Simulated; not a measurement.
# Br8Pa2, r2SCAN: a self-consistent calculation at fixed positions

Program: an electronic-structure code (development build), plane waves with its own PAW datasets. The cell is strained, with displaced atoms. It was generated, and needn't be a real material.

## Input

Lengths are in Å, energies in eV and positions fractional. Keys for the starting density, mixing and convergence are left out.

```yaml
crystal:
  lattice:
    - [-4.67278, 4.562853, 4.040882]
    - [4.506498, -4.827865, 4.150371]
    - [4.455413, 4.610498, -4.334771]
  atoms:
    - { symbol: Br, position: [0.359687, 0.791391, 0.560037] }
    - { symbol: Br, position: [0.795114, 0.739701, 0.438937] }
    - { symbol: Br, position: [0.764985, 0.825247, 0.965523] }
    - { symbol: Br, position: [0.773809, 0.332266, 0.033264] }
    - { symbol: Br, position: [0.634564, 0.178684, 0.448518] }
    - { symbol: Br, position: [0.20799, 0.645462, 0.949821] }
    - { symbol: Br, position: [0.248948, 0.201356, 0.064074] }
    - { symbol: Br, position: [0.196093, 0.273412, 0.562284] }
    - { symbol: Pa, position: [0.120502, 0.86308, 0.230511] }
    - { symbol: Pa, position: [0.897505, 0.139177, 0.7656] }
kpoints:
  mp_grid: { grid: [3, 3, 3], shift: [0.0, 0.5, 0.0] }
magnetization:
  spin_polarized: false
scf:
  occupations: { method: fermi_dirac }
  lower_state_search: "off"
hamiltonian:
  pseudopotentials: { kind: paw }
  xc: r2scan
basis:
  ecutwfc: 500
```

## Result

- Free energy: -49673.6276 eV per cell, -4967.3628 eV per atom (its zero depends on the PAW datasets)
- Energy extrapolated to zero smearing: -49673.3732 eV per cell
- Valence electrons: 82
- k-points at the start of the run: 14
- Spin: not polarised

Electrons near each atom are the smooth valence density's integral over a sphere (radii in Å: Br 1.40, Pa 1.40). The spheres may overlap, only waves up to 11 Å⁻¹ are summed, and the values aren't ionic charges.

| Atom | Electrons |
|---|---|
| Br 1 | 6.08 |
| Br 2 | 6.10 |
| Br 3 | 6.15 |
| Br 4 | 6.12 |
| Br 5 | 6.13 |
| Br 6 | 6.16 |
| Br 7 | 6.16 |
| Br 8 | 6.09 |
| Pa 9 | 9.54 |
| Pa 10 | 9.55 |

Long-wave Fourier components of the smooth valence density, as its integral over the cell times exp(-iG·r), in electrons:

| h k l | d, Å | Re | Im |
|---|---|---|---|
| 1 -1 0 | 6.564 | -0.05 | 2.17 |
| 0 1 -1 | 6.305 | -12.9 | 0.33 |
| 0 0 1 | 6.244 | 2.52 | -0.04 |
| 1 0 -1 | 6.169 | 14.0 | -0.75 |
| 0 1 0 | 5.909 | 12.9 | -0.46 |
| 1 0 0 | 5.905 | 13.4 | -0.73 |
| 1 -1 1 | 4.575 | -19.4 | -1.62 |
| 1 -1 -1 | 4.474 | 19.7 | -0.20 |
| 1 1 -1 | 4.086 | 1.01 | -0.14 |
| 1 -2 1 | 3.768 | 1.05 | 0.90 |
| 0 1 -2 | 3.702 | -1.83 | 0.52 |
| 2 -1 -1 | 3.680 | -0.13 | -1.60 |
| 1 -2 0 | 3.651 | -1.86 | 0.10 |
| 2 -1 0 | 3.648 | 3.13 | 1.04 |

This state isn't known to be the ground state.
